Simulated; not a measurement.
# F6NiCs2, a composed functional: a self-consistent calculation at fixed positions

Program: an electronic-structure code (development build), plane waves with its own PAW datasets. The cell is a known structure type with other elements put in, at an estimated volume. It was generated, and needn't be a real material.

## Input

Lengths are in Å, energies in eV and positions fractional. Keys for the starting density, mixing and convergence are left out.

```yaml
crystal:
  lattice:
    - [0.0, 4.494821, 4.494821]
    - [4.494821, 0.0, 4.494821]
    - [4.494821, 4.494821, 0.0]
  atoms:
    - { symbol: F, position: [0.79, 0.21, 0.21] }
    - { symbol: F, position: [0.21, 0.79, 0.21] }
    - { symbol: F, position: [0.21, 0.79, 0.79] }
    - { symbol: F, position: [0.79, 0.21, 0.79] }
    - { symbol: F, position: [0.21, 0.21, 0.79] }
    - { symbol: F, position: [0.79, 0.79, 0.21] }
    - { symbol: Ni, position: [0.0, 0.0, 0.0] }
    - { symbol: Cs, position: [0.25, 0.25, 0.25] }
    - { symbol: Cs, position: [0.75, 0.75, 0.75] }
kpoints:
  mp_grid: { grid: [4, 4, 4], shift: [0.0, 0.0, 0.0] }
magnetization:
  spin_polarized: false
scf:
  occupations: { method: gaussian, width: 0.0285 }
  lower_state_search: "off"
hamiltonian:
  pseudopotentials: { kind: paw }
  xc:
    exchange: { pbe: { weight: 1.0, kappa: 1.2, mu: 0.1772 } }
    correlation: pbesol
basis:
  ecutwfc: 420
```

## Result

- Free energy: -21963.0651 eV per cell, -2440.3406 eV per atom (its zero depends on the PAW datasets)
- Energy extrapolated to zero smearing: -21963.0651 eV per cell
- Valence electrons: 78
- k-points at the start of the run: 8
- Spin: not polarised

Electrons near each atom are the smooth valence density's integral over a sphere (radii in Å: F 0.96, Ni 1.38, Cs 1.40). The spheres may overlap, only waves up to 11 Å⁻¹ are summed, and the values aren't ionic charges.

| Atom | Electrons |
|---|---|
| F 1 | 6.62 |
| F 2 | 6.62 |
| F 3 | 6.62 |
| F 4 | 6.62 |
| F 5 | 6.62 |
| F 6 | 6.62 |
| Ni 7 | 18.43 |
| Cs 8 | 6.67 |
| Cs 9 | 6.67 |

Long-wave Fourier components of the smooth valence density, as its integral over the cell times exp(-iG·r), in electrons:

| h k l | d, Å | Re | Im |
|---|---|---|---|
| 0 0 1 | 5.190 | 25.6 | 0.00 |
| 0 1 0 | 5.190 | 25.6 | 0.00 |
| 1 0 0 | 5.190 | 25.6 | 0.00 |
| 1 1 1 | 5.190 | 25.6 | 0.00 |
| 0 1 1 | 4.495 | 18.9 | 0.00 |
| 1 0 1 | 4.495 | 18.9 | 0.00 |
| 1 1 0 | 4.495 | 18.9 | 0.00 |
| 0 1 -1 | 3.178 | 11.8 | 0.00 |
| 1 0 -1 | 3.178 | 11.8 | 0.00 |
| 1 1 2 | 3.178 | 11.8 | 0.00 |
| 1 -1 0 | 3.178 | 11.8 | 0.00 |
| 1 2 1 | 3.178 | 11.8 | 0.00 |
| 2 1 1 | 3.178 | 11.8 | 0.00 |
| 0 1 2 | 2.711 | 10.6 | 0.00 |

This state isn't known to be the ground state.
